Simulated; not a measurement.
# Cs2Te2Pt6, PBE: a self-consistent calculation at fixed positions

Program: an electronic-structure code (development build), plane waves with its own PAW datasets. The cell is a known structure type with other elements put in, then strained and with its atoms displaced. It was generated, and needn't be a real material.

## Input

Lengths are in Å, energies in eV and positions fractional. Keys for the starting density, mixing and convergence are left out.

```yaml
crystal:
  lattice:
    - [3.239654, 5.949252, -0.173679]
    - [-3.498701, 6.098813, -0.066901]
    - [-0.093153, -0.121176, 6.315078]
  atoms:
    - { symbol: Cs, position: [0.302751, 0.324702, 0.630671] }
    - { symbol: Cs, position: [0.673848, 0.661834, 0.144386] }
    - { symbol: Te, position: [0.989611, 0.995844, 0.379766] }
    - { symbol: Te, position: [0.016768, 0.003986, 0.893432] }
    - { symbol: Pt, position: [0.334859, 0.834085, 0.633702] }
    - { symbol: Pt, position: [0.157721, 0.165839, 0.12565] }
    - { symbol: Pt, position: [0.839583, 0.318308, 0.655058] }
    - { symbol: Pt, position: [0.668718, 0.17097, 0.145413] }
    - { symbol: Pt, position: [0.80842, 0.854244, 0.605683] }
    - { symbol: Pt, position: [0.16503, 0.66764, 0.130424] }
kpoints:
  mp_grid: { grid: [3, 3, 3], shift: [0.5, 0.0, 0.0] }
magnetization:
  spin_polarized: false
scf:
  occupations: { method: fermi_dirac }
  lower_state_search: "off"
hamiltonian:
  pseudopotentials: { kind: paw }
  xc: pbe
basis:
  ecutwfc: 420
```

## Result

- Free energy: -100433.7965 eV per cell, -10043.3796 eV per atom (its zero depends on the PAW datasets)
- Energy extrapolated to zero smearing: -100433.7244 eV per cell
- Valence electrons: 158
- k-points at the start of the run: 14
- Spin: not polarised

Electrons near each atom are the smooth valence density's integral over a sphere (radii in Å: Cs 1.40, Te 1.40, Pt 1.40). The spheres may overlap, only waves up to 11 Å⁻¹ are summed, and the values aren't ionic charges.

| Atom | Electrons |
|---|---|
| Cs 1 | 6.72 |
| Cs 2 | 6.72 |
| Te 3 | 14.71 |
| Te 4 | 14.73 |
| Pt 5 | 16.99 |
| Pt 6 | 17.11 |
| Pt 7 | 17.02 |
| Pt 8 | 17.07 |
| Pt 9 | 16.94 |
| Pt 10 | 16.98 |

Long-wave Fourier components of the smooth valence density, as its integral over the cell times exp(-iG·r), in electrons:

| h k l | d, Å | Re | Im |
|---|---|---|---|
| 0 0 1 | 6.309 | 0.01 | -1.97 |
| 1 1 0 | 6.016 | 36.3 | -2.05 |
| 0 1 0 | 5.989 | 39.3 | -2.21 |
| 1 0 0 | 5.766 | 36.5 | 0.55 |
| 1 1 -1 | 4.444 | -13.1 | 5.70 |
| 0 1 1 | 4.362 | -10.7 | -11.9 |
| 1 0 -1 | 4.358 | 10.8 | -11.9 |
| 0 1 -1 | 4.326 | 4.20 | -12.1 |
| 1 1 1 | 4.269 | 19.4 | 3.66 |
| 1 0 1 | 4.161 | -4.78 | -14.5 |
| 1 2 0 | 3.515 | 3.75 | -1.61 |
| 2 1 0 | 3.380 | 3.10 | -1.77 |
| 1 -1 0 | 3.366 | 3.11 | 5.11 |
| 0 0 2 | 3.155 | -4.68 | -54.2 |

This state isn't known to be the ground state.
